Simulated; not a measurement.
# Yb2Sb2, PBE with spin-orbit coupling: a self-consistent calculation at fixed positions

Program: an electronic-structure code (development build), plane waves with its own PAW datasets. The cell is a known structure type with other elements put in, at an estimated volume. It was generated, and needn't be a real material.

## Input

Lengths are in Å, energies in eV and positions fractional. Keys for the starting density, mixing and convergence are left out.

```yaml
crystal:
  lattice:
    - [0.0, 2.976654, 2.976654]
    - [2.976654, 0.0, 2.976654]
    - [5.953308, 5.953308, 0.0]
  atoms:
    - { symbol: Yb, position: [0.0, 0.0, 0.0], spin: 1, spin_axis: [0.70711, 0.70711, 0.0] }
    - { symbol: Yb, position: [0.0, 0.0, 0.5], spin: 1, spin_axis: [0.70711, 0.70711, 0.0] }
    - { symbol: Sb, position: [0.5, 0.5, 0.25] }
    - { symbol: Sb, position: [0.5, 0.5, 0.75] }
kpoints:
  mp_grid: { grid: [5, 5, 3], shift: [0.5, 0.5, 0.5] }
magnetization:
  noncollinear: true
  spin_orbit: true
scf:
  occupations: { method: fermi_dirac }
hamiltonian:
  pseudopotentials: { kind: paw_fr }
  xc: pbe
basis:
  ecutwfc: 420
```

## Result

- Free energy: -40599.0958 eV per cell, -10149.7739 eV per atom (its zero depends on the PAW datasets)
- Energy extrapolated to zero smearing: -40598.9253 eV per cell
- Valence electrons: 78
- k-points at the start of the run: 24
- Spin: spinor wavefunctions, with every site's spin moment under 0.01 μB

Electrons near each atom are the smooth valence density's integral over a sphere (radii in Å: Yb 1.40, Sb 1.40). The spheres may overlap, only waves up to 11 Å⁻¹ are summed, and the values aren't ionic charges.

| Atom | Electrons |
|---|---|
| Yb 1 | 22.08 |
| Yb 2 | 22.08 |
| Sb 3 | 13.37 |
| Sb 4 | 13.37 |

Long-wave Fourier components of the smooth valence density, as its integral over the cell times exp(-iG·r), in electrons:

| h k l | d, Å | Re | Im |
|---|---|---|---|
| 0 0 2 | 3.437 | 15.4 | 0.00 |
| 0 1 0 | 3.437 | 15.4 | 0.00 |
| 1 0 0 | 3.437 | 15.4 | 0.00 |
| 1 1 2 | 3.437 | 15.4 | 0.00 |
| 0 1 2 | 2.977 | 50.2 | 0.00 |
| 1 0 2 | 2.977 | 50.2 | 0.00 |
| 1 1 0 | 2.977 | 50.2 | 0.00 |
| 0 1 -2 | 2.105 | 37.4 | 0.00 |
| 1 0 -2 | 2.105 | 37.4 | 0.00 |
| 1 1 4 | 2.105 | 37.4 | 0.00 |
| 1 2 2 | 2.105 | 37.4 | 0.00 |
| 1 -1 0 | 2.105 | 37.4 | 0.00 |
| 2 1 2 | 2.105 | 37.4 | 0.00 |
| 0 1 4 | 1.795 | 10.8 | 0.00 |

This state isn't known to be the ground state.
